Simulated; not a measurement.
# SrOCN, a composed functional: a self-consistent calculation at fixed positions

Program: an electronic-structure code (development build), plane waves with its own PAW datasets. The cell is a known structure type with other elements put in, at an estimated volume, with no exact symmetry. It was generated, and needn't be a real material.

## Input

Lengths are in Å, energies in eV and positions fractional. Keys for the starting density, mixing and convergence are left out.

```yaml
crystal:
  lattice:
    - [1.30098591, -3.58527641, -0.05485794]
    - [0.0278019, 1.97005903, -3.33389325]
    - [4.82971563, 3.6225433, 0.02825223]
  atoms:
    - { symbol: Sr, position: [0.467174, 0.509956, 0.484231] }
    - { symbol: O, position: [0.952387, 0.095363, 0.768989] }
    - { symbol: C, position: [0.018237, 0.01158, 0.974805] }
    - { symbol: "N", position: [0.019123, 0.86865, 0.224783] }
kpoints:
  mp_grid: { grid: [5, 5, 3], shift: [0.0, 0.0, 0.5] }
magnetization:
  spin_polarized: false
scf:
  occupations: { method: fermi_dirac, width: 0.0131 }
  lower_state_search: "off"
hamiltonian:
  pseudopotentials: { kind: paw }
  xc: { exchange: { rpbe: 0.11, rpw86: 0.89 }, correlation: lda }
basis:
  ecutwfc: 420
```

## Result

- Free energy: -4856.0682 eV per cell, -1214.0170 eV per atom (its zero depends on the PAW datasets)
- Energy extrapolated to zero smearing: -4856.0676 eV per cell
- Valence electrons: 25
- k-points at the start of the run: 38
- Spin: not polarised

Electrons near each atom are the smooth valence density's integral over a sphere (radii in Å: Sr 1.40, O 0.95, C 1.06, N 1.02). The spheres may overlap, only waves up to 11 Å⁻¹ are summed, and the values aren't ionic charges.

| Atom | Electrons |
|---|---|
| Sr 1 | 8.06 |
| O 2 | 6.09 |
| C 3 | 5.07 |
| N 4 | 4.92 |

Long-wave Fourier components of the smooth valence density, as its integral over the cell times exp(-iG·r), in electrons:

| h k l | d, Å | Re | Im |
|---|---|---|---|
| 0 0 1 | 5.656 | -2.89 | 0.59 |
| 0 1 0 | 3.360 | 3.58 | 0.24 |
| 1 0 0 | 3.327 | 5.40 | -0.46 |
| 1 -1 -1 | 3.218 | 4.49 | -2.11 |
| 0 1 1 | 3.187 | 13.2 | 1.79 |
| 1 0 -1 | 3.119 | 9.74 | -0.80 |
| 1 -1 0 | 3.080 | 11.6 | 1.80 |
| 0 0 2 | 2.828 | -1.18 | 1.33 |
| 1 0 1 | 2.669 | 5.03 | 2.17 |
| 0 1 -1 | 2.662 | 1.86 | -2.28 |
| 1 -1 -2 | 2.580 | 2.84 | -1.13 |
| 0 1 2 | 2.419 | -5.65 | 0.20 |
| 1 -1 1 | 2.378 | -6.22 | -0.28 |
| 1 0 -2 | 2.371 | -7.70 | -1.51 |

This state isn't known to be the ground state.
